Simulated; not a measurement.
# NbSi2, r2SCAN: a self-consistent calculation at fixed positions

Program: an electronic-structure code (development build), plane waves with its own PAW datasets. The cell is a known structure type with other elements put in, at an estimated volume. It was generated, and needn't be a real material.

## Input

Lengths are in Å, energies in eV and positions fractional. Keys for the starting density, mixing and convergence are left out.

```yaml
crystal:
  lattice:
    - [1.828725, 3.167444, 0.0]
    - [-1.828725, 3.167444, 0.0]
    - [0.0, 0.0, 3.9149]
  atoms:
    - { symbol: Nb, position: [0.0, 0.0, 0.0] }
    - { symbol: Si, position: [0.3333, 0.3334, 0.5] }
    - { symbol: Si, position: [0.6666, 0.6667, 0.5] }
kpoints:
  mp_grid: { grid: [6, 6, 5], shift: [0.0, 0.0, 0.5] }
magnetization:
  spin_polarized: false
scf:
  occupations: { method: cold, width: 0.2226 }
  lower_state_search: "off"
hamiltonian:
  pseudopotentials: { kind: paw }
  xc: r2scan
basis:
  ecutwfc: 500
```

## Result

- Free energy: -5840.0361 eV per cell, -1946.6787 eV per atom (its zero depends on the PAW datasets)
- Energy extrapolated to zero smearing: -5840.0376 eV per cell
- Valence electrons: 21
- k-points at the start of the run: 39
- Spin: not polarised

Electrons near each atom are the smooth valence density's integral over a sphere (radii in Å: Nb 1.40, Si 1.40). The spheres may overlap, only waves up to 11 Å⁻¹ are summed, and the values aren't ionic charges.

| Atom | Electrons |
|---|---|
| Nb 1 | 11.24 |
| Si 2 | 4.31 |
| Si 3 | 4.31 |

Long-wave Fourier components of the smooth valence density, as its integral over the cell times exp(-iG·r), in electrons:

| h k l | d, Å | Re | Im |
|---|---|---|---|
| 0 0 1 | 3.915 | 4.74 | 0.00 |
| 0 1 0 | 3.167 | 5.87 | 0.00 |
| 1 0 0 | 3.167 | 5.87 | 0.00 |
| 1 1 0 | 3.167 | 5.87 | 0.00 |
| 0 1 1 | 2.462 | 5.75 | 0.00 |
| 0 1 -1 | 2.462 | 5.75 | 0.00 |
| 1 0 1 | 2.462 | 5.75 | 0.00 |
| 1 0 -1 | 2.462 | 5.75 | 0.00 |
| 1 1 1 | 2.462 | 5.75 | 0.00 |
| 1 1 -1 | 2.462 | 5.75 | 0.00 |
| 0 0 2 | 1.957 | 3.56 | 0.00 |
| 1 -1 0 | 1.829 | 2.78 | 0.00 |
| 1 2 0 | 1.829 | 2.78 | 0.00 |
| 2 1 0 | 1.829 | 2.78 | 0.00 |

This state isn't known to be the ground state.
